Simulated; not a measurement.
# Cu2Bi4Se8Pd2, a composed functional: a self-consistent calculation at fixed positions

Program: an electronic-structure code (development build), plane waves with its own PAW datasets. The cell is a known structure type with other elements put in, then strained and with its atoms displaced. It was generated, and needn't be a real material.

## Input

Lengths are in Å, energies in eV and positions fractional. Keys for the starting density, mixing and convergence are left out.

```yaml
crystal:
  lattice:
    - [4.059708, -0.023529, -0.057044]
    - [2.070078, -7.099381, -0.13396]
    - [0.201969, -0.218365, -13.84686]
  atoms:
    - { symbol: Cu, position: [0.200949, 0.71102, 0.535337] }
    - { symbol: Cu, position: [0.828669, 0.285019, 0.016217] }
    - { symbol: Bi, position: [0.375718, 0.244179, 0.823105] }
    - { symbol: Bi, position: [0.602282, 0.789933, 0.320205] }
    - { symbol: Se, position: [0.215922, 0.456109, 0.392973] }
    - { symbol: Se, position: [0.794412, 0.497422, 0.869258] }
    - { symbol: Se, position: [0.25144, 0.444543, 0.634024] }
    - { symbol: Se, position: [0.732433, 0.568901, 0.123024] }
    - { symbol: Bi, position: [0.611146, 0.711677, 0.719948] }
    - { symbol: Bi, position: [0.400892, 0.312257, 0.207197] }
    - { symbol: Se, position: [0.983333, 0.963044, 0.77961] }
    - { symbol: Se, position: [0.988022, 0.048458, 0.273719] }
    - { symbol: Pd, position: [0.080814, 0.793138, 0.998156] }
    - { symbol: Pd, position: [0.798118, 0.22074, 0.493675] }
    - { symbol: Se, position: [0.41196, 0.144916, 0.995768] }
    - { symbol: Se, position: [0.545588, 0.882265, 0.482163] }
kpoints:
  mp_grid: { grid: [5, 3, 2], shift: [0.0, 0.5, 0.0] }
magnetization:
  spin_polarized: false
scf:
  occupations: { method: methfessel_paxton, width: 0.0166 }
  lower_state_search: "off"
hamiltonian:
  pseudopotentials: { kind: paw }
  xc: { exchange: r2scan, correlation: pbe }
basis:
  ecutwfc: 500
```

## Result

- Free energy: -120688.2585 eV per cell, -7543.0162 eV per atom (its zero depends on the PAW datasets)
- Energy extrapolated to zero smearing: -120688.2583 eV per cell
- Valence electrons: 262
- k-points at the start of the run: 16
- Spin: not polarised

Electrons near each atom are the smooth valence density's integral over a sphere (radii in Å: Cu 1.40, Bi 1.40, Se 1.40, Pd 1.40). The spheres may overlap, only waves up to 11 Å⁻¹ are summed, and the values aren't ionic charges.

| Atom | Electrons |
|---|---|
| Cu 1 | 18.60 |
| Cu 2 | 18.74 |
| Bi 3 | 12.81 |
| Bi 4 | 12.81 |
| Se 5 | 14.91 |
| Se 6 | 15.23 |
| Se 7 | 15.05 |
| Se 8 | 14.97 |
| Bi 9 | 12.70 |
| Bi 10 | 12.65 |
| Se 11 | 15.08 |
| Se 12 | 15.10 |
| Pd 13 | 16.88 |
| Pd 14 | 16.87 |
| Se 15 | 15.33 |
| Se 16 | 15.36 |

Long-wave Fourier components of the smooth valence density, as its integral over the cell times exp(-iG·r), in electrons:

| h k l | d, Å | Re | Im |
|---|---|---|---|
| 0 0 1 | 13.838 | 1.58 | 2.89 |
| 0 1 0 | 7.085 | -13.1 | -6.06 |
| 0 0 2 | 6.919 | 29.8 | 12.6 |
| 0 1 1 | 6.386 | -8.37 | -32.9 |
| 0 1 -1 | 6.230 | 7.21 | -22.7 |
| 0 1 2 | 5.027 | 3.56 | 14.9 |
| 0 1 -2 | 4.877 | -11.1 | -22.5 |
| 0 0 3 | 4.613 | -2.57 | -5.48 |
| 0 1 3 | 3.920 | 11.1 | 1.58 |
| 1 1 0 | 3.913 | 11.5 | 6.48 |
| 1 0 0 | 3.890 | 5.27 | 3.83 |
| 0 1 -3 | 3.813 | -1.69 | -0.59 |
| 1 1 1 | 3.801 | -8.63 | -18.3 |
| 1 0 1 | 3.764 | 18.2 | 29.8 |

This state isn't known to be the ground state.
